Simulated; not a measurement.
# Gd2H4, ωPBEh: a self-consistent calculation at fixed positions

Program: an electronic-structure code (development build), plane waves with its own PAW datasets. The cell is strained, with displaced atoms. It was generated, and needn't be a real material.

## Input

Lengths are in Å, energies in eV and positions fractional. Keys for the starting density, mixing and convergence are left out.

```yaml
crystal:
  lattice:
    - [-2.732841, 0.022247, 2.684191]
    - [2.726374, -0.01136, 2.677725]
    - [-0.033607, 5.413252, 0.010887]
  atoms:
    - { symbol: Gd, position: [0.997571, 0.98811, 0.974669], spin: 7.0 }
    - { symbol: Gd, position: [0.48765, 0.493143, 0.488639], spin: -7.0 }
    - { symbol: H, position: [0.027015, 0.495961, 0.256104] }
    - { symbol: H, position: [0.445518, 0.965234, 0.74315] }
    - { symbol: H, position: [0.050169, 0.562316, 0.74955] }
    - { symbol: H, position: [0.458839, 0.042557, 0.197823] }
kpoints:
  mp_grid: { grid: [3, 3, 2], shift: [0, 0, 0] }
magnetization:
  spin_polarized: true
scf:
  occupations: { method: fermi_dirac }
hamiltonian:
  pseudopotentials: { kind: paw }
  xc: wpbeh
basis:
  ecutwfc: 420
```

## Result

The hybrid ran on the mesh above. Its free energy and density were then corrected to a 5×5×4 mesh, by adding the change that a PBE run showed between the two meshes.

- Free energy: -18723.8291 eV per cell, -3120.6382 eV per atom (its zero depends on the PAW datasets)
- Valence electrons: 40
- k-points at the start of the run: 10
- Spin: collinear
- Total spin moment of the cell: about 0.1 μB

Electrons near each atom are the smooth valence density's integral over a sphere (radii in Å: Gd 1.40, H 0.66). The spheres may overlap, only waves up to 11 Å⁻¹ are summed, and the values aren't ionic charges. The spin moments are the program's own, from other spheres that don't overlap.

| Atom | Electrons | Spin moment, μB |
|---|---|---|
| Gd 1 | 15.66 | 6.79 |
| Gd 2 | 15.60 | -6.87 |
| H 3 | 0.67 | 0.00 |
| H 4 | 0.69 | 0.01 |
| H 5 | 0.70 | 0.00 |
| H 6 | 0.68 | 0.00 |

Long-wave Fourier components of the smooth valence density, as the integral over the cell of the density times exp(-iG·r), in electrons:

| h k l | d, Å | Re | Im |
|---|---|---|---|
| 0 0 1 | 5.413 | 0.08 | 1.32 |
| 1 0 0 | 3.830 | 0.10 | -1.74 |
| 0 1 0 | 3.821 | 0.03 | 0.67 |
| 1 0 1 | 3.143 | 21.1 | 3.36 |
| 0 1 -1 | 3.130 | 22.3 | -1.38 |
| 0 1 1 | 3.113 | 20.5 | 3.70 |
| 1 0 -1 | 3.110 | 20.7 | -1.46 |
| 1 -1 0 | 2.729 | 16.4 | -0.61 |
| 0 0 2 | 2.707 | 15.7 | 3.87 |
| 1 1 0 | 2.681 | 16.1 | 2.18 |
| 1 -1 1 | 2.449 | -0.18 | -0.25 |
| 1 -1 -1 | 2.425 | -0.27 | -1.46 |
| 1 1 1 | 2.406 | -0.25 | 0.68 |
| 1 1 -1 | 2.399 | -0.18 | -1.14 |

This state isn't known to be the ground state. The atoms' spin moments are those before the correction to the finer mesh.
